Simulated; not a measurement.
# CuGe7O16, r2SCAN: a self-consistent calculation at fixed positions

Program: an electronic-structure code (development build), plane waves with its own PAW datasets. The cell is a crystal's, with a point defect. It was generated, and needn't be a real material.

## Input

Lengths are in Å, energies in eV and positions fractional. Keys for the starting density, mixing and convergence are left out.

```yaml
crystal:
  lattice:
    - [4.43235073, 4.43235073, 0.0]
    - [-4.43235073, 4.43235073, 0.0]
    - [0.0, 0.0, 5.85070296]
  atoms:
    - { symbol: Cu, position: [0.0, 0.0, 0.0], spin: 2.0 }
    - { symbol: Ge, position: [0.0, 0.0, 0.5] }
    - { symbol: Ge, position: [0.5, 0.5, 0.0] }
    - { symbol: Ge, position: [0.5, 0.5, 0.5] }
    - { symbol: Ge, position: [0.5, 0.0, 0.25] }
    - { symbol: Ge, position: [0.5, 0.0, 0.75] }
    - { symbol: Ge, position: [0.0, 0.5, 0.25] }
    - { symbol: Ge, position: [0.0, 0.5, 0.75] }
    - { symbol: O, position: [0.325055967, 0.0, 0.0] }
    - { symbol: O, position: [0.304, 0.0, 0.5] }
    - { symbol: O, position: [0.804, 0.5, 0.0] }
    - { symbol: O, position: [0.804, 0.5, 0.5] }
    - { symbol: O, position: [0.674944033, 0.0, 0.0] }
    - { symbol: O, position: [0.696, 0.0, 0.5] }
    - { symbol: O, position: [0.196, 0.5, 0.0] }
    - { symbol: O, position: [0.196, 0.5, 0.5] }
    - { symbol: O, position: [0.5, 0.696, 0.25] }
    - { symbol: O, position: [0.5, 0.696, 0.75] }
    - { symbol: O, position: [0.0, 0.209542626, 0.267273758] }
    - { symbol: O, position: [0.0, 0.209542626, 0.732726242] }
    - { symbol: O, position: [0.5, 0.304, 0.25] }
    - { symbol: O, position: [0.5, 0.304, 0.75] }
    - { symbol: O, position: [0.0, 0.790457374, 0.267273758] }
    - { symbol: O, position: [0.0, 0.790457374, 0.732726242] }
kpoints:
  mp_grid: { grid: [3, 3, 3], shift: [0.5, 0.5, 0.0] }
magnetization:
  spin_polarized: true
scf:
  occupations: { method: gaussian, width: 0.0179 }
hamiltonian:
  pseudopotentials: { kind: paw }
  xc: r2scan
basis:
  ecutwfc: 500
total_charge: -1
```

## Result

- Free energy: -45835.5525 eV per cell, -1909.8147 eV per atom (its zero depends on the PAW datasets)
- Energy extrapolated to zero smearing: -45835.5525 eV per cell
- Valence electrons: 214
- k-points at the start of the run: 8
- Spin: collinear

Electrons near each atom are the smooth valence density's integral over a sphere (radii in Å: Cu 1.40, Ge 1.40, O 0.95). The spheres may overlap, only waves up to 11 Å⁻¹ are summed, and the values aren't ionic charges. The spin moments are the program's own, from other spheres that don't overlap.

| Atom | Electrons | Spin moment, μB |
|---|---|---|
| Cu 1 | 18.79 | 0.99 |
| Ge 2 | 14.35 | 0.00 |
| Ge 3 | 14.24 | 0.00 |
| Ge 4 | 14.26 | 0.00 |
| Ge 5 | 14.57 | 0.00 |
| Ge 6 | 14.57 | 0.00 |
| Ge 7 | 14.58 | 0.00 |
| Ge 8 | 14.58 | 0.00 |
| O 9 | 5.85 | 0.17 |
| O 10 | 5.85 | 0.00 |
| O 11 | 5.85 | 0.00 |
| O 12 | 5.86 | 0.04 |
| O 13 | 5.85 | 0.17 |
| O 14 | 5.85 | 0.00 |
| O 15 | 5.85 | 0.00 |
| O 16 | 5.86 | 0.04 |
| O 17 | 5.85 | 0.00 |
| O 18 | 5.85 | 0.00 |
| O 19 | 5.83 | 0.14 |
| O 20 | 5.83 | 0.14 |
| O 21 | 5.85 | 0.00 |
| O 22 | 5.85 | 0.00 |
| O 23 | 5.83 | 0.14 |
| O 24 | 5.83 | 0.14 |

Long-wave Fourier components of the smooth valence density, as its integral over the cell times exp(-iG·r), in electrons:

| h k l | d, Å | Re | Im |
|---|---|---|---|
| 0 1 0 | 6.268 | 3.32 | 0.00 |
| 1 0 0 | 6.268 | 3.85 | 0.00 |
| 0 0 1 | 5.851 | 2.72 | 0.00 |
| 1 1 0 | 4.432 | 2.10 | 0.00 |
| 1 -1 0 | 4.432 | 2.10 | 0.00 |
| 0 1 1 | 4.277 | 4.64 | 0.00 |
| 0 1 -1 | 4.277 | 4.64 | 0.00 |
| 1 0 1 | 4.277 | 1.55 | 0.00 |
| 1 0 -1 | 4.277 | 1.55 | 0.00 |
| 1 1 1 | 3.533 | 3.30 | 0.00 |
| 1 1 -1 | 3.533 | 3.30 | 0.00 |
| 1 -1 1 | 3.533 | 3.30 | 0.00 |
| 1 -1 -1 | 3.533 | 3.30 | 0.00 |
| 0 2 0 | 3.134 | 88.1 | 0.00 |

This state isn't known to be the ground state.
